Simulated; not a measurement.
# Pt3SiAu, PBE: a self-consistent calculation at fixed positions

Program: an electronic-structure code (development build), plane waves with its own PAW datasets. The cell is a known structure type with other elements put in, at an estimated volume. It was generated, and needn't be a real material.

## Input

Lengths are in Å, energies in eV and positions fractional. Keys for the starting density, mixing and convergence are left out.

```yaml
crystal:
  lattice:
    - [3.982699, 0.0, 0.0]
    - [0.0, 3.982699, 0.0]
    - [0.0, 0.0, 5.039527]
  atoms:
    - { symbol: Pt, position: [0.5, 0.5, 0.1059] }
    - { symbol: Si, position: [0.5, 0.5, 0.662] }
    - { symbol: Pt, position: [0.0, 0.5, 0.5] }
    - { symbol: Pt, position: [0.5, 0.0, 0.5] }
    - { symbol: Au, position: [0.0, 0.0, 0.0] }
kpoints:
  mp_grid: { grid: [5, 5, 4], shift: [0.5, 0.5, 0.5] }
magnetization:
  spin_polarized: false
scf:
  occupations: { method: fermi_dirac, width: 0.0333 }
  lower_state_search: "off"
hamiltonian:
  pseudopotentials: { kind: paw }
  xc: pbe
basis:
  ecutwfc: 420
```

## Result

- Free energy: -51353.5793 eV per cell, -10270.7159 eV per atom (its zero depends on the PAW datasets)
- Energy extrapolated to zero smearing: -51353.5717 eV per cell
- Valence electrons: 77
- k-points at the start of the run: 12
- Spin: not polarised

Electrons near each atom are the smooth valence density's integral over a sphere (radii in Å: Pt 1.40, Si 1.40, Au 1.40). The spheres may overlap, only waves up to 11 Å⁻¹ are summed, and the values aren't ionic charges.

| Atom | Electrons |
|---|---|
| Pt 1 | 17.11 |
| Si 2 | 5.56 |
| Pt 3 | 17.39 |
| Pt 4 | 17.39 |
| Au 5 | 17.68 |

Long-wave Fourier components of the smooth valence density, as its integral over the cell times exp(-iG·r), in electrons:

| h k l | d, Å | Re | Im |
|---|---|---|---|
| 0 0 1 | 5.040 | -3.51 | -6.97 |
| 0 1 0 | 3.983 | -1.00 | 0.00 |
| 1 0 0 | 3.983 | -1.00 | 0.00 |
| 0 1 1 | 3.125 | 3.86 | 5.86 |
| 0 1 -1 | 3.125 | 3.86 | -5.86 |
| 1 0 1 | 3.125 | 3.86 | 5.86 |
| 1 0 -1 | 3.125 | 3.86 | -5.86 |
| 1 1 0 | 2.816 | 1.72 | 0.00 |
| 1 -1 0 | 2.816 | 1.72 | 0.00 |
| 0 0 2 | 2.520 | 29.7 | -9.43 |
| 1 1 1 | 2.458 | 33.5 | -4.97 |
| 1 1 -1 | 2.458 | 33.5 | 4.97 |
| 1 -1 1 | 2.458 | 33.5 | -4.97 |
| 1 -1 -1 | 2.458 | 33.5 | 4.97 |

This state isn't known to be the ground state.
